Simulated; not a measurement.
# Pr2O2Br2, r2SCAN: a self-consistent calculation at fixed positions

Program: an electronic-structure code (development build), plane waves with its own PAW datasets. The cell is strained, with displaced atoms. It was generated, and needn't be a real material.

## Input

Lengths are in Å, energies in eV and positions fractional. Keys for the starting density, mixing and convergence are left out.

```yaml
crystal:
  lattice:
    - [4.121082, 0.017283, -0.018397]
    - [0.017283, 4.064728, 0.061152]
    - [-0.033776, 0.112271, 7.506945]
  atoms:
    - { symbol: Pr, position: [0.259475, 0.25922, 0.161767] }
    - { symbol: Pr, position: [0.785469, 0.730169, 0.845421] }
    - { symbol: O, position: [0.742833, 0.248775, 0.977415] }
    - { symbol: O, position: [0.190843, 0.720756, 0.022017] }
    - { symbol: Br, position: [0.247378, 0.232875, 0.612496] }
    - { symbol: Br, position: [0.723743, 0.703521, 0.349401] }
kpoints:
  mp_grid: { grid: [5, 5, 3], shift: [0.5, 0.5, 0.5] }
magnetization:
  spin_polarized: false
scf:
  occupations: { method: fermi_dirac }
  lower_state_search: standard
hamiltonian:
  pseudopotentials: { kind: paw }
  xc: r2scan
basis:
  ecutwfc: 500
```

## Result

- Free energy: -20630.5871 eV per cell, -3438.4312 eV per atom (its zero depends on the PAW datasets)
- Energy extrapolated to zero smearing: -20630.2506 eV per cell
- Valence electrons: 52
- k-points at the start of the run: 38
- Spin: not polarised

Electrons near each atom are the smooth valence density's integral over a sphere (radii in Å: Pr 1.40, O 0.95, Br 1.40). The spheres may overlap, only waves up to 11 Å⁻¹ are summed, and the values aren't ionic charges.

| Atom | Electrons |
|---|---|
| Pr 1 | 10.45 |
| Pr 2 | 10.54 |
| O 3 | 5.74 |
| O 4 | 5.79 |
| Br 5 | 6.13 |
| Br 6 | 6.17 |

Long-wave Fourier components of the smooth valence density, as its integral over the cell times exp(-iG·r), in electrons:

| h k l | d, Å | Re | Im |
|---|---|---|---|
| 0 0 1 | 7.504 | 15.3 | -1.24 |
| 1 0 0 | 4.121 | 2.31 | 0.14 |
| 0 1 0 | 4.063 | -3.15 | -0.33 |
| 0 0 2 | 3.752 | 3.33 | 0.12 |
| 1 0 -1 | 3.626 | 9.94 | -0.68 |
| 0 1 1 | 3.619 | -6.01 | 1.87 |
| 1 0 1 | 3.598 | -4.74 | 3.15 |
| 0 1 -1 | 3.529 | 3.37 | -0.04 |
| 1 1 0 | 2.906 | -7.52 | 2.22 |
| 1 -1 0 | 2.881 | 6.76 | -3.39 |
| 0 1 2 | 2.799 | -11.7 | -1.85 |
| 1 0 -2 | 2.787 | 17.5 | -0.81 |
| 1 0 2 | 2.762 | -14.8 | -0.05 |
| 1 1 1 | 2.724 | 5.23 | 4.29 |

This state isn't known to be the ground state.
